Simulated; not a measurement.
# TmGa3, PBE: a self-consistent calculation at fixed positions

Program: an electronic-structure code (development build), plane waves with its own PAW datasets. The cell is strained, with displaced atoms. It was generated, and needn't be a real material.

## Input

Lengths are in Å, energies in eV and positions fractional. Keys for the starting density, mixing and convergence are left out.

```yaml
crystal:
  lattice:
    - [4.24669, -0.028431, -0.013996]
    - [-0.028431, 4.324452, 0.075786]
    - [-0.013996, 0.075786, 3.998285]
  atoms:
    - { symbol: Tm, position: [0.01327, 0.018308, 0.970474] }
    - { symbol: Ga, position: [0.972613, 0.511531, 0.437955] }
    - { symbol: Ga, position: [0.514085, 0.943008, 0.473995] }
    - { symbol: Ga, position: [0.527447, 0.504731, 0.027803] }
kpoints:
  mp_grid: { grid: [4, 4, 5], shift: [0.5, 0.5, 0.0] }
magnetization:
  spin_polarized: true
scf:
  occupations: { method: fermi_dirac }
hamiltonian:
  pseudopotentials: { kind: paw }
  xc: pbe
basis:
  ecutwfc: 420
```

## Result

- Free energy: -24262.0895 eV per cell, -6065.5224 eV per atom (its zero depends on the PAW datasets)
- Energy extrapolated to zero smearing: -24261.9708 eV per cell
- Valence electrons: 62
- k-points at the start of the run: 40
- Spin: collinear
- Total spin moment of the cell: about 1.3 μB

Electrons near each atom are the smooth valence density's integral over a sphere (radii in Å: Tm 1.40, Ga 1.40). The spheres may overlap, only waves up to 11 Å⁻¹ are summed, and the values aren't ionic charges. The spin moments are the program's own, from other spheres that don't overlap.

| Atom | Electrons | Spin moment, μB |
|---|---|---|
| Tm 1 | 21.02 | 1.32 |
| Ga 2 | 12.12 | -0.01 |
| Ga 3 | 12.06 | -0.01 |
| Ga 4 | 12.08 | -0.01 |

Long-wave Fourier components of the smooth valence density, as its integral over the cell times exp(-iG·r), in electrons:

| h k l | d, Å | Re | Im |
|---|---|---|---|
| 0 1 0 | 4.322 | 7.27 | 2.67 |
| 1 0 0 | 4.246 | 7.96 | 3.03 |
| 0 0 1 | 3.996 | 8.20 | -4.09 |
| 1 -1 0 | 3.049 | 7.75 | 0.94 |
| 1 1 0 | 3.009 | 6.49 | -8.26 |
| 0 1 1 | 2.989 | 7.50 | 1.26 |
| 1 0 -1 | 2.920 | 5.86 | -4.39 |
| 1 0 1 | 2.901 | 8.25 | 0.51 |
| 0 1 -1 | 2.882 | 5.07 | -11.5 |
| 1 -1 -1 | 2.460 | 36.2 | -7.61 |
| 1 1 1 | 2.428 | 35.3 | 3.98 |
| 1 -1 1 | 2.389 | 34.5 | 2.89 |
| 1 1 -1 | 2.380 | 35.6 | -6.65 |
| 0 2 0 | 2.161 | 32.2 | 0.54 |

This state isn't known to be the ground state. An open f shell has many self-consistent states, and a run often ends in a higher one.
